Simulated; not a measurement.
# Ag2Cl2, a composed functional: a self-consistent calculation at fixed positions

Program: an electronic-structure code (development build), plane waves with its own PAW datasets. The cell is strained, with displaced atoms. It was generated, and needn't be a real material.

## Input

Lengths are in Å, energies in eV and positions fractional. Keys for the starting density, mixing and convergence are left out.

```yaml
crystal:
  lattice:
    - [-2.790577, -0.005399, 2.755695]
    - [2.743678, -0.045977, 2.708796]
    - [-0.040578, 5.628859, -0.051377]
  atoms:
    - { symbol: Ag, position: [0.023189, 0.033253, 0.513665] }
    - { symbol: Ag, position: [0.487289, 0.489073, 0.991332] }
    - { symbol: Cl, position: [0.999371, 0.990567, 0.002875] }
    - { symbol: Cl, position: [0.505748, 0.485311, 0.498214] }
kpoints:
  mp_grid: { grid: [3, 3, 2], shift: [0, 0, 0] }
magnetization:
  spin_polarized: false
scf:
  occupations: { method: fermi_dirac, width: 0.124 }
hamiltonian:
  pseudopotentials: { kind: paw }
  xc:
    exchange: pbe
    correlation: pbe
    exx: [{ coeff: 0.384, omega: 1.077 }, { coeff: 0.092 }]
basis:
  ecutwfc: 420
```

## Result

The hybrid ran on the mesh above. Its free energy and density were then corrected to a 5×5×3 mesh, by adding the change that a PBE run showed between the two meshes.

- Free energy: -17352.5002 eV per cell, -4338.1251 eV per atom (its zero depends on the PAW datasets)
- Valence electrons: 52
- k-points at the start of the run: 10
- Spin: not polarised

Electrons near each atom are the smooth valence density's integral over a sphere (radii in Å: Ag 1.40, Cl 1.28). The spheres may overlap, only waves up to 11 Å⁻¹ are summed, and the values aren't ionic charges.

| Atom | Electrons |
|---|---|
| Ag 1 | 17.90 |
| Ag 2 | 17.88 |
| Cl 3 | 6.23 |
| Cl 4 | 6.24 |

Long-wave Fourier components of the smooth valence density, as its integral over the cell times exp(-iG·r), in electrons:

| h k l | d, Å | Re | Im |
|---|---|---|---|
| 0 0 1 | 5.628 | 0.04 | 2.17 |
| 1 0 0 | 3.922 | -0.11 | -3.14 |
| 0 1 0 | 3.854 | -0.27 | -4.21 |
| 1 0 -1 | 3.222 | -18.9 | 0.36 |
| 0 1 -1 | 3.216 | -18.8 | 2.06 |
| 1 0 1 | 3.213 | -18.4 | 1.12 |
| 0 1 1 | 3.146 | -18.1 | 2.75 |
| 0 0 2 | 2.814 | 30.3 | -0.80 |
| 1 -1 0 | 2.767 | 30.0 | 0.33 |
| 1 1 0 | 2.732 | 28.9 | -2.01 |
| 1 -1 1 | 2.498 | -0.01 | 1.08 |
| 1 1 -1 | 2.476 | 0.34 | 4.00 |
| 1 -1 -1 | 2.468 | 0.14 | -1.83 |
| 1 1 1 | 2.439 | 0.81 | 6.68 |

This state isn't known to be the ground state.
